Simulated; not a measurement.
# Eu2Ir2In8, PBE: a self-consistent calculation at fixed positions

Program: an electronic-structure code (development build), plane waves with its own PAW datasets. The cell is strained, with displaced atoms. It was generated, and needn't be a real material.

## Input

Lengths are in Å, energies in eV and positions fractional. Keys for the starting density, mixing and convergence are left out.

```yaml
crystal:
  lattice:
    - [4.449604, 0.011537, -0.007261]
    - [2.20323, -8.279452, 0.013568]
    - [0.011628, 0.014731, -7.119821]
  atoms:
    - { symbol: Eu, position: [0.392531, 0.258812, 0.74428] }
    - { symbol: Eu, position: [0.621608, 0.727, 0.256769] }
    - { symbol: Ir, position: [0.704972, 0.583041, 0.774424] }
    - { symbol: Ir, position: [0.285568, 0.436946, 0.254602] }
    - { symbol: In, position: [0.134275, 0.647901, 0.949185] }
    - { symbol: In, position: [0.849223, 0.362269, 0.468821] }
    - { symbol: In, position: [0.840375, 0.379946, 0.050619] }
    - { symbol: In, position: [0.214281, 0.608739, 0.539919] }
    - { symbol: In, position: [0.557671, 0.8485, 0.770135] }
    - { symbol: In, position: [0.409353, 0.137219, 0.246766] }
    - { symbol: In, position: [0.999282, 0.004552, 0.00207] }
    - { symbol: In, position: [0.035724, 0.984671, 0.494043] }
kpoints:
  mp_grid: { grid: [4, 2, 3], shift: [0.5, 0.0, 0.5] }
magnetization:
  spin_polarized: false
scf:
  occupations: { method: fermi_dirac }
  lower_state_search: "off"
hamiltonian:
  pseudopotentials: { kind: paw }
  xc: pbe
basis:
  ecutwfc: 420
```

## Result

- Free energy: -86174.5125 eV per cell, -7181.2094 eV per atom (its zero depends on the PAW datasets)
- Energy extrapolated to zero smearing: -86173.6119 eV per cell
- Valence electrons: 172
- k-points at the start of the run: 12
- Spin: not polarised

Electrons near each atom are the smooth valence density's integral over a sphere (radii in Å: Eu 1.40, Ir 1.40, In 1.40). The spheres may overlap, only waves up to 11 Å⁻¹ are summed, and the values aren't ionic charges.

| Atom | Electrons |
|---|---|
| Eu 1 | 14.76 |
| Eu 2 | 14.78 |
| Ir 3 | 16.46 |
| Ir 4 | 16.24 |
| In 5 | 11.82 |
| In 6 | 11.68 |
| In 7 | 11.75 |
| In 8 | 11.79 |
| In 9 | 11.96 |
| In 10 | 11.64 |
| In 11 | 11.49 |
| In 12 | 11.45 |

Long-wave Fourier components of the smooth valence density, as its integral over the cell times exp(-iG·r), in electrons:

| h k l | d, Å | Re | Im |
|---|---|---|---|
| 0 1 0 | 8.285 | -25.8 | 2.95 |
| 0 0 1 | 7.120 | 1.86 | -0.22 |
| 0 1 -1 | 5.411 | 11.1 | 2.87 |
| 0 1 1 | 5.389 | -9.26 | 3.96 |
| 1 0 0 | 4.303 | -3.74 | -3.91 |
| 1 1 0 | 4.292 | -7.36 | -4.66 |
| 0 2 0 | 4.143 | 4.26 | -2.79 |
| 1 0 1 | 3.689 | -5.75 | 3.81 |
| 1 1 1 | 3.679 | -0.34 | -0.42 |
| 1 0 -1 | 3.676 | 10.5 | 9.11 |
| 1 1 -1 | 3.672 | -6.67 | -1.58 |
| 0 2 -1 | 3.587 | -7.21 | 2.08 |
| 0 2 1 | 3.574 | 5.43 | -7.81 |
| 0 0 2 | 3.560 | -15.0 | 5.73 |

This state isn't known to be the ground state.
